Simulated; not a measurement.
# Li4Si2Br6, a composed functional: a self-consistent calculation at fixed positions

Program: an electronic-structure code (development build), plane waves with its own PAW datasets. The cell is a known structure type with other elements put in, then strained and with its atoms displaced. It was generated, and needn't be a real material.

## Input

Lengths are in Å, energies in eV and positions fractional. Keys for the starting density, mixing and convergence are left out.

```yaml
crystal:
  lattice:
    - [0.043031, 6.758316, -0.10691]
    - [6.051603, -3.341756, -0.002542]
    - [0.055425, 0.091974, -6.135388]
  atoms:
    - { symbol: Li, position: [0.546629, 0.357231, 0.995271] }
    - { symbol: Li, position: [0.486321, 0.6424, 0.496259] }
    - { symbol: Li, position: [0.141045, 0.639791, 0.007721] }
    - { symbol: Li, position: [0.812089, 0.334357, 0.492277] }
    - { symbol: Si, position: [0.162759, 0.987115, 0.494964] }
    - { symbol: Si, position: [0.823237, 0.983469, 0.992217] }
    - { symbol: Br, position: [0.433565, 0.303331, 0.571433] }
    - { symbol: Br, position: [0.545064, 0.706441, 0.08687] }
    - { symbol: Br, position: [0.179968, 0.736154, 0.579017] }
    - { symbol: Br, position: [0.856711, 0.298989, 0.086691] }
    - { symbol: Br, position: [0.111638, 0.02165, 0.147952] }
    - { symbol: Br, position: [0.883676, 0.994868, 0.651077] }
kpoints:
  mp_grid: { grid: [3, 3, 3], shift: [0.5, 0.0, 0.5] }
magnetization:
  spin_polarized: false
scf:
  occupations: { method: fermi_dirac, width: 0.0518 }
  lower_state_search: "off"
hamiltonian:
  pseudopotentials: { kind: paw }
  xc: { exchange: r2scan, correlation: pbesol }
total_charge: 1
basis:
  ecutwfc: 500
```

## Result

- Free energy: -18900.2042 eV per cell, -1575.0170 eV per atom (its zero depends on the PAW datasets)
- Energy extrapolated to zero smearing: -18900.1789 eV per cell
- Valence electrons: 61
- k-points at the start of the run: 14
- Spin: not polarised

Electrons near each atom are the smooth valence density's integral over a sphere (radii in Å: Li 1.40, Si 1.40, Br 1.40). The spheres may overlap, only waves up to 11 Å⁻¹ are summed, and the values aren't ionic charges.

| Atom | Electrons |
|---|---|
| Li 1 | 2.63 |
| Li 2 | 2.84 |
| Li 3 | 2.71 |
| Li 4 | 2.54 |
| Si 5 | 4.98 |
| Si 6 | 4.76 |
| Br 7 | 6.37 |
| Br 8 | 6.43 |
| Br 9 | 6.54 |
| Br 10 | 6.38 |
| Br 11 | 6.55 |
| Br 12 | 6.59 |

Long-wave Fourier components of the smooth valence density, as its integral over the cell times exp(-iG·r), in electrons:

| h k l | d, Å | Re | Im |
|---|---|---|---|
| 0 0 1 | 6.132 | -0.27 | -0.87 |
| 0 1 0 | 6.072 | 5.46 | 0.02 |
| 1 0 0 | 5.934 | 4.20 | -0.20 |
| 1 -1 0 | 5.873 | 5.44 | 0.53 |
| 0 1 1 | 4.354 | -1.60 | 0.41 |
| 1 0 1 | 4.343 | 1.60 | 6.56 |
| 1 -1 1 | 4.280 | -0.19 | 6.37 |
| 0 1 -1 | 4.277 | 0.03 | -1.12 |
| 1 -1 -1 | 4.204 | -1.23 | 5.62 |
| 1 0 -1 | 4.190 | 1.20 | 6.81 |
| 1 1 0 | 3.491 | 15.7 | -1.16 |
| 1 -2 0 | 3.454 | 14.3 | 0.71 |
| 2 -1 0 | 3.378 | -13.9 | -0.41 |
| 1 1 1 | 3.076 | -10.2 | -3.20 |

This state isn't known to be the ground state.
